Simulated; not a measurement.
# PdTl, r2SCAN: a self-consistent calculation at fixed positions

Program: an electronic-structure code (development build), plane waves with its own PAW datasets. The cell is a known structure type with other elements put in, then strained and with its atoms displaced. It was generated, and needn't be a real material.

## Input

Lengths are in Å, energies in eV and positions fractional. Keys for the starting density, mixing and convergence are left out.

```yaml
crystal:
  lattice:
    - [3.585275, 0.051322, -0.030381]
    - [0.051322, 3.637564, -0.045656]
    - [-0.030381, -0.045656, 3.513609]
  atoms:
    - { symbol: Pd, position: [0.040558, 0.006458, 0.980048] }
    - { symbol: Tl, position: [0.474443, 0.466323, 0.459445] }
kpoints:
  mp_grid: { grid: [5, 5, 5], shift: [0.5, 0.0, 0.5] }
magnetization:
  spin_polarized: false
scf:
  occupations: { method: gaussian, width: 0.0112 }
  lower_state_search: "off"
hamiltonian:
  pseudopotentials: { kind: paw }
  xc: r2scan
basis:
  ecutwfc: 500
```

## Result

- Free energy: -18444.3212 eV per cell, -9222.1606 eV per atom (its zero depends on the PAW datasets)
- Energy extrapolated to zero smearing: -18444.3211 eV per cell
- Valence electrons: 31
- k-points at the start of the run: 63
- Spin: not polarised

Electrons near each atom are the smooth valence density's integral over a sphere (radii in Å: Pd 1.40, Tl 1.40). The spheres may overlap, only waves up to 11 Å⁻¹ are summed, and the values aren't ionic charges.

| Atom | Electrons |
|---|---|
| Pd 1 | 17.11 |
| Tl 2 | 11.24 |

Long-wave Fourier components of the smooth valence density, as its integral over the cell times exp(-iG·r), in electrons:

| h k l | d, Å | Re | Im |
|---|---|---|---|
| 0 1 0 | 3.636 | 5.24 | -2.28 |
| 1 0 0 | 3.584 | 4.72 | -4.65 |
| 0 0 1 | 3.512 | 5.19 | -0.40 |
| 1 1 0 | 2.589 | 15.2 | -0.90 |
| 0 1 -1 | 2.558 | 15.7 | -1.92 |
| 1 0 -1 | 2.530 | 14.9 | -4.25 |
| 1 -1 0 | 2.517 | 15.3 | -2.40 |
| 0 1 1 | 2.495 | 14.7 | 3.29 |
| 1 0 1 | 2.488 | 14.8 | 0.92 |
| 1 1 -1 | 2.114 | 3.15 | -3.81 |
| 1 1 1 | 2.055 | 4.38 | -3.69 |
| 1 -1 1 | 2.052 | 3.78 | -1.51 |
| 1 -1 -1 | 2.040 | 3.45 | -1.36 |
| 0 2 0 | 1.818 | 9.23 | 0.77 |

This state isn't known to be the ground state.
